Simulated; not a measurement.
# B3Pt6Nd3, a composed functional: a self-consistent calculation at fixed positions

Program: an electronic-structure code (development build), plane waves with its own PAW datasets. The cell is strained, with displaced atoms. It was generated, and needn't be a real material.

## Input

Lengths are in Å, energies in eV and positions fractional. Keys for the starting density, mixing and convergence are left out.

```yaml
crystal:
  lattice:
    - [2.705961, 4.748476, -0.057965]
    - [-2.737953, 4.766946, -0.065517]
    - [0.010971, -0.103568, 7.719441]
  atoms:
    - { symbol: B, position: [0.503618, 0.501162, 0.499789] }
    - { symbol: B, position: [0.492873, 0.998435, 0.836124] }
    - { symbol: B, position: [0.995466, 0.501132, 0.164868] }
    - { symbol: Pt, position: [0.150114, 0.151807, 0.999149] }
    - { symbol: Pt, position: [0.842423, 0.308459, 0.33158] }
    - { symbol: Pt, position: [0.705777, 0.153613, 0.669608] }
    - { symbol: Pt, position: [0.844126, 0.846147, 7.6e-05] }
    - { symbol: Pt, position: [0.14431, 0.710796, 0.32821] }
    - { symbol: Pt, position: [0.299125, 0.845202, 0.667242] }
    - { symbol: Nd, position: [0.508446, 0.489589, 0.0002] }
    - { symbol: Nd, position: [0.49869, 0.998953, 0.331848] }
    - { symbol: Nd, position: [0.989503, 0.498355, 0.664359] }
kpoints:
  mp_grid: { grid: [4, 4, 3], shift: [0.5, 0.0, 0.5] }
magnetization:
  spin_polarized: false
scf:
  occupations: { method: methfessel_paxton, width: 0.2437 }
  lower_state_search: standard
hamiltonian:
  pseudopotentials: { kind: paw }
  xc: { exchange: r2scan, correlation: pbe }
basis:
  ecutwfc: 500
```

## Result

- Free energy: -97713.9785 eV per cell, -8142.8315 eV per atom (its zero depends on the PAW datasets)
- Energy extrapolated to zero smearing: -97713.8926 eV per cell
- Valence electrons: 159
- k-points at the start of the run: 24
- Spin: not polarised

Electrons near each atom are the smooth valence density's integral over a sphere (radii in Å: B 1.15, Pt 1.40, Nd 1.40). The spheres may overlap, only waves up to 11 Å⁻¹ are summed, and the values aren't ionic charges.

| Atom | Electrons |
|---|---|
| B 1 | 3.23 |
| B 2 | 3.24 |
| B 3 | 3.25 |
| Pt 4 | 17.29 |
| Pt 5 | 17.28 |
| Pt 6 | 17.20 |
| Pt 7 | 17.28 |
| Pt 8 | 17.23 |
| Pt 9 | 17.28 |
| Nd 10 | 11.57 |
| Nd 11 | 11.56 |
| Nd 12 | 11.56 |

Long-wave Fourier components of the smooth valence density, as its integral over the cell times exp(-iG·r), in electrons:

| h k l | d, Å | Re | Im |
|---|---|---|---|
| 0 0 1 | 7.717 | 0.96 | -0.26 |
| 1 1 0 | 4.756 | 13.5 | -1.81 |
| 0 1 0 | 4.739 | 12.3 | 0.07 |
| 1 0 0 | 4.711 | 13.0 | 2.27 |
| 1 1 -1 | 4.098 | -12.2 | 0.20 |
| 0 1 -1 | 4.066 | 4.45 | -9.25 |
| 1 0 -1 | 4.040 | 4.81 | 8.67 |
| 0 1 1 | 4.011 | 6.04 | 7.96 |
| 1 1 1 | 4.002 | -11.0 | 1.51 |
| 1 0 1 | 4.002 | 4.54 | -8.64 |
| 0 0 2 | 3.859 | -1.31 | -0.38 |
| 1 1 -2 | 3.036 | -5.88 | 0.45 |
| 0 1 -2 | 3.015 | 1.41 | 1.58 |
| 1 0 -2 | 3.001 | 1.43 | -2.32 |

This state isn't known to be the ground state.
